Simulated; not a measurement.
# ErBrBi2O4, PBE +U: a self-consistent calculation at fixed positions

Program: an electronic-structure code (development build), plane waves with its own PAW datasets. The cell is a known structure type with other elements put in, at an estimated volume. It was generated, and needn't be a real material.

## Input

Lengths are in Å, energies in eV and positions fractional. Keys for the starting density, mixing and convergence are left out.

```yaml
crystal:
  lattice:
    - [3.809377, 0.0, 0.0]
    - [0.0, 3.809377, 0.0]
    - [0.0, 0.0, 8.995277]
  atoms:
    - { symbol: Er, position: [0.0, 0.0, 0.0] }
    - { symbol: Br, position: [0.0, 0.0, 0.5] }
    - { symbol: Bi, position: [0.5, 0.5, 0.7277] }
    - { symbol: Bi, position: [0.5, 0.5, 0.2723] }
    - { symbol: O, position: [0.5, 0.0, 0.85] }
    - { symbol: O, position: [0.0, 0.5, 0.85] }
    - { symbol: O, position: [0.5, 0.0, 0.15] }
    - { symbol: O, position: [0.0, 0.5, 0.15] }
kpoints:
  mp_grid: { grid: [5, 5, 2], shift: [0.0, 0.0, 0.0] }
magnetization:
  spin_polarized: true
scf:
  occupations: { method: fermi_dirac }
hamiltonian:
  pseudopotentials: { kind: paw }
  xc: pbe
  hubbard:
    projectors: all-electron-ortho-atomic
    sites: [{ species: Er, l: f, u_eff: 4.9 }]
    double_counting: amf
basis:
  ecutwfc: 420
```

## Result

- Free energy: -41942.2487 eV per cell, -5242.7811 eV per atom (its zero depends on the PAW datasets)
- Energy extrapolated to zero smearing: -41942.2486 eV per cell
- Valence electrons: 83
- k-points at the start of the run: 26 (the crystal's symmetry wasn't imposed)
- Spin: collinear
- Total spin moment of the cell: about 1.0 μB

Electrons near each atom are the smooth valence density's integral over a sphere (radii in Å: Er 1.40, Br 1.40, Bi 1.40, O 0.95). The spheres may overlap, only waves up to 11 Å⁻¹ are summed, and the values aren't ionic charges. The spin moments are the program's own, from other spheres that don't overlap.

| Atom | Electrons | Spin moment, μB |
|---|---|---|
| Er 1 | 19.98 | 0.98 |
| Br 2 | 6.10 | 0.00 |
| Bi 3 | 12.82 | 0.00 |
| Bi 4 | 12.82 | 0.00 |
| O 5 | 5.74 | 0.00 |
| O 6 | 5.74 | 0.00 |
| O 7 | 5.74 | 0.00 |
| O 8 | 5.74 | 0.00 |

Eigenvalues of the Hubbard occupation matrices (spin up; spin down):

- Er 1 4f: 0.01 1.00 1.00 1.00 1.00 1.00 1.00; 0.01 0.02 1.00 1.00 1.00 1.00 1.00

Long-wave Fourier components of the smooth valence density, as its integral over the cell times exp(-iG·r), in electrons:

| h k l | d, Å | Re | Im |
|---|---|---|---|
| 0 0 1 | 8.995 | 24.2 | 0.00 |
| 0 0 2 | 4.498 | -4.90 | 0.00 |
| 0 1 0 | 3.809 | 1.29 | 0.00 |
| 1 0 0 | 3.809 | 1.29 | 0.00 |
| 0 1 1 | 3.508 | 14.8 | 0.00 |
| 0 1 -1 | 3.508 | 14.8 | 0.00 |
| 1 0 1 | 3.508 | 14.8 | 0.00 |
| 1 0 -1 | 3.508 | 14.8 | 0.00 |
| 0 0 3 | 2.998 | 0.75 | 0.00 |
| 0 1 2 | 2.907 | 31.4 | 0.00 |
| 0 1 -2 | 2.907 | 31.4 | 0.00 |
| 1 0 2 | 2.907 | 31.4 | 0.00 |
| 1 0 -2 | 2.907 | 31.4 | 0.00 |
| 1 1 0 | 2.694 | 12.7 | 0.00 |

This state isn't known to be the ground state. An open f shell has many self-consistent states, and a run often ends in a higher one.
